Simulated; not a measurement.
# Yb2Tb2F12, a composed functional: a self-consistent calculation at fixed positions

Program: an electronic-structure code (development build), plane waves with its own PAW datasets. The cell is a known structure type with other elements put in, at an estimated volume. It was generated, and needn't be a real material.

## Input

Lengths are in Å, energies in eV and positions fractional. Keys for the starting density, mixing and convergence are left out.

```yaml
crystal:
  lattice:
    - [5.293276, 0.0, 0.0]
    - [0.0, 5.293276, 0.0]
    - [0.0, 0.0, 7.745143]
  atoms:
    - { symbol: Yb, position: [0.0, 0.0, 0.5] }
    - { symbol: Yb, position: [0.0, 0.0, 0.0] }
    - { symbol: Tb, position: [0.5, 0.5, 0.75] }
    - { symbol: Tb, position: [0.5, 0.5, 0.25] }
    - { symbol: F, position: [0.2103, 0.255, 0.3184] }
    - { symbol: F, position: [0.745, 0.2103, 0.8184] }
    - { symbol: F, position: [0.7897, 0.745, 0.3184] }
    - { symbol: F, position: [0.255, 0.7897, 0.8184] }
    - { symbol: F, position: [0.7897, 0.745, 0.6816] }
    - { symbol: F, position: [0.255, 0.7897, 0.1816] }
    - { symbol: F, position: [0.2103, 0.255, 0.6816] }
    - { symbol: F, position: [0.745, 0.2103, 0.1816] }
    - { symbol: F, position: [0.344, 0.6769, 0.5] }
    - { symbol: F, position: [0.3231, 0.344, 0.0] }
    - { symbol: F, position: [0.656, 0.3231, 0.5] }
    - { symbol: F, position: [0.6769, 0.656, 0.0] }
kpoints:
  mp_grid: { grid: [4, 4, 3], shift: [0.5, 0.5, 0.0] }
magnetization:
  spin_polarized: false
scf:
  occupations: { method: methfessel_paxton, width: 0.2301 }
  lower_state_search: "off"
hamiltonian:
  pseudopotentials: { kind: paw }
  xc: { exchange: { slater: 0.6, rpbe: 0.4 }, correlation: lyp }
basis:
  ecutwfc: 420
```

## Result

- Free energy: -56300.4044 eV per cell, -3518.7753 eV per atom (its zero depends on the PAW datasets)
- Energy extrapolated to zero smearing: -56300.2613 eV per cell
- Valence electrons: 170
- k-points at the start of the run: 8
- Spin: not polarised

Electrons near each atom are the smooth valence density's integral over a sphere (radii in Å: Yb 1.40, Tb 1.40, F 0.96). The spheres may overlap, only waves up to 11 Å⁻¹ are summed, and the values aren't ionic charges.

| Atom | Electrons |
|---|---|
| Yb 1 | 21.86 |
| Yb 2 | 21.86 |
| Tb 3 | 17.17 |
| Tb 4 | 17.17 |
| F 5 | 6.72 |
| F 6 | 6.72 |
| F 7 | 6.72 |
| F 8 | 6.72 |
| F 9 | 6.72 |
| F 10 | 6.72 |
| F 11 | 6.72 |
| F 12 | 6.72 |
| F 13 | 6.70 |
| F 14 | 6.70 |
| F 15 | 6.70 |
| F 16 | 6.70 |

Long-wave Fourier components of the smooth valence density, as its integral over the cell times exp(-iG·r), in electrons:

| h k l | d, Å | Re | Im |
|---|---|---|---|
| 0 1 0 | 5.293 | 2.41 | 0.00 |
| 1 0 0 | 5.293 | 2.41 | 0.00 |
| 0 1 1 | 4.370 | 1.52 | 0.00 |
| 0 1 -1 | 4.370 | 1.52 | 0.00 |
| 1 0 1 | 4.370 | -1.52 | 0.00 |
| 1 0 -1 | 4.370 | -1.52 | 0.00 |
| 0 0 2 | 3.873 | 2.46 | 0.00 |
| 1 1 0 | 3.743 | 68.5 | 0.00 |
| 1 -1 0 | 3.743 | 68.5 | 0.00 |
| 1 1 1 | 3.370 | 1.50 | 0.00 |
| 1 1 -1 | 3.370 | 1.50 | 0.00 |
| 1 -1 1 | 3.370 | -1.50 | 0.00 |
| 1 -1 -1 | 3.370 | -1.50 | 0.00 |
| 0 1 2 | 3.125 | 42.8 | 0.00 |

This state isn't known to be the ground state.
